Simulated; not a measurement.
# CuAgK2F6, PBE +U: a self-consistent calculation at fixed positions

Program: an electronic-structure code (development build), plane waves with its own PAW datasets. The cell is a known structure type with other elements put in, at an estimated volume. It was generated, and needn't be a real material.

## Input

Lengths are in Å, energies in eV and positions fractional. Keys for the starting density, mixing and convergence are left out.

```yaml
crystal:
  lattice:
    - [0.0, 4.16476693, 4.16476693]
    - [4.16476693, 0.0, 4.16476693]
    - [4.16476693, 4.16476693, 0.0]
  atoms:
    - { symbol: Cu, position: [0.0, 0.0, 0.0], spin: 2.0 }
    - { symbol: Ag, position: [0.5, 0.5, 0.5] }
    - { symbol: K, position: [0.25, 0.25, 0.25] }
    - { symbol: K, position: [0.75, 0.75, 0.75] }
    - { symbol: F, position: [0.779727538, 0.220272462, 0.220272462] }
    - { symbol: F, position: [0.220272462, 0.779727538, 0.779727538] }
    - { symbol: F, position: [0.220272462, 0.779727538, 0.220272462] }
    - { symbol: F, position: [0.779727538, 0.220272462, 0.779727538] }
    - { symbol: F, position: [0.220272462, 0.220272462, 0.779727538] }
    - { symbol: F, position: [0.779727538, 0.779727538, 0.220272462] }
kpoints:
  mp_grid: { grid: [4, 4, 4], shift: [0.0, 0.0, 0.0] }
magnetization:
  spin_polarized: true
scf:
  occupations: { method: fermi_dirac }
hamiltonian:
  pseudopotentials: { kind: paw }
  xc: pbe
  hubbard:
    projectors: all-electron-ortho-atomic
    sites: [{ species: Cu, l: d, u_eff: 4.41 }]
basis:
  ecutwfc: 420
```

## Result

- Free energy: -22142.7052 eV per cell, -2214.2705 eV per atom (its zero depends on the PAW datasets)
- Energy extrapolated to zero smearing: -22142.6887 eV per cell
- Valence electrons: 98
- k-points at the start of the run: 8
- Spin: collinear
- Total spin moment of the cell: about 1.9 μB

Electrons near each atom are the smooth valence density's integral over a sphere (radii in Å: Cu 1.40, Ag 1.40, K 1.40, F 0.96). The spheres may overlap, only waves up to 11 Å⁻¹ are summed, and the values aren't ionic charges. The spin moments are the program's own, from other spheres that don't overlap.

| Atom | Electrons | Spin moment, μB |
|---|---|---|
| Cu 1 | 20.40 | 1.02 |
| Ag 2 | 17.85 | 0.16 |
| K 3 | 7.77 | 0.00 |
| K 4 | 7.77 | 0.00 |
| F 5 | 6.72 | 0.11 |
| F 6 | 6.72 | 0.11 |
| F 7 | 6.72 | 0.11 |
| F 8 | 6.72 | 0.11 |
| F 9 | 6.72 | 0.11 |
| F 10 | 6.72 | 0.11 |

Eigenvalues of the Hubbard occupation matrices (spin up; spin down):

- Cu 1 3d: 0.99 0.99 0.99 0.99 0.99; 0.50 0.50 0.99 0.99 0.99

Long-wave Fourier components of the smooth valence density, as its integral over the cell times exp(-iG·r), in electrons:

| h k l | d, Å | Re | Im |
|---|---|---|---|
| 0 0 1 | 4.809 | 7.92 | 0.00 |
| 0 1 0 | 4.809 | 7.92 | 0.00 |
| 1 0 0 | 4.809 | 7.92 | 0.00 |
| 1 1 1 | 4.809 | 7.92 | 0.00 |
| 0 1 1 | 4.165 | 31.7 | 0.00 |
| 1 0 1 | 4.165 | 31.7 | 0.00 |
| 1 1 0 | 4.165 | 31.7 | 0.00 |
| 0 1 -1 | 2.945 | 27.2 | 0.00 |
| 1 0 -1 | 2.945 | 27.2 | 0.00 |
| 1 1 2 | 2.945 | 27.2 | 0.00 |
| 1 2 1 | 2.945 | 27.2 | 0.00 |
| 1 -1 0 | 2.945 | 27.2 | 0.00 |
| 2 1 1 | 2.945 | 27.2 | 0.00 |
| 0 1 2 | 2.511 | 0.52 | 0.00 |

This state isn't known to be the ground state.
